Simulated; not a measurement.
# La2Au2Ge2, PBE: a self-consistent calculation at fixed positions

Program: an electronic-structure code (development build), plane waves with its own PAW datasets. The cell matches entry 1510164 of the Crystallography Open Database, at 1.004 times its volume per atom.

## Input

Lengths are in Å, energies in eV and positions fractional. Keys for the starting density, mixing and convergence are left out.

```yaml
crystal:
  lattice:
    - [4.467855, 0.0, 0.0]
    - [-2.233928, 3.869281, 0.0]
    - [0.0, 0.0, 8.171209]
  atoms:
    - { symbol: La, position: [0.0, 0.0, 0.0096] }
    - { symbol: La, position: [0.0, 0.0, 0.5096] }
    - { symbol: Au, position: [0.3333, 0.6667, 0.25] }
    - { symbol: Au, position: [0.6666, 0.3333, 0.75] }
    - { symbol: Ge, position: [0.3333, 0.6667, 0.7773] }
    - { symbol: Ge, position: [0.6666, 0.3333, 0.2773] }
kpoints:
  mp_grid: { grid: [5, 5, 3], shift: [0.0, 0.0, 0.0] }
magnetization:
  spin_polarized: false
scf:
  occupations: { method: fermi_dirac }
  lower_state_search: "off"
hamiltonian:
  pseudopotentials: { kind: paw }
  xc: pbe
basis:
  ecutwfc: 420
```

## Result

- Free energy: -47394.1000 eV per cell, -7899.0167 eV per atom (its zero depends on the PAW datasets)
- Energy extrapolated to zero smearing: -47394.0692 eV per cell
- Valence electrons: 88
- k-points at the start of the run: 24
- Spin: not polarised

Electrons near each atom are the smooth valence density's integral over a sphere (radii in Å: La 1.40, Au 1.40, Ge 1.40). The spheres may overlap, only waves up to 11 Å⁻¹ are summed, and the values aren't ionic charges.

| Atom | Electrons |
|---|---|
| La 1 | 8.19 |
| La 2 | 8.19 |
| Au 3 | 18.00 |
| Au 4 | 18.00 |
| Ge 5 | 13.10 |
| Ge 6 | 13.10 |

Long-wave Fourier components of the smooth valence density, as its integral over the cell times exp(-iG·r), in electrons:

| h k l | d, Å | Re | Im |
|---|---|---|---|
| 0 0 2 | 4.086 | -38.0 | 6.13 |
| 0 1 0 | 3.869 | -13.7 | 0.00 |
| 1 0 0 | 3.869 | -13.7 | -0.01 |
| 1 -1 0 | 3.869 | -13.7 | -0.01 |
| 0 1 1 | 3.497 | 4.88 | 3.18 |
| 0 1 -1 | 3.497 | -4.88 | 3.18 |
| 1 0 1 | 3.497 | -4.88 | -3.18 |
| 1 0 -1 | 3.497 | 4.88 | -3.17 |
| 1 -1 1 | 3.497 | 4.88 | 3.18 |
| 1 -1 -1 | 3.497 | -4.88 | 3.17 |
| 0 1 2 | 2.809 | 26.7 | -4.00 |
| 0 1 -2 | 2.809 | 26.7 | 4.00 |
| 1 0 2 | 2.809 | 26.7 | -3.99 |
| 1 0 -2 | 2.809 | 26.7 | 4.00 |

This state isn't known to be the ground state.
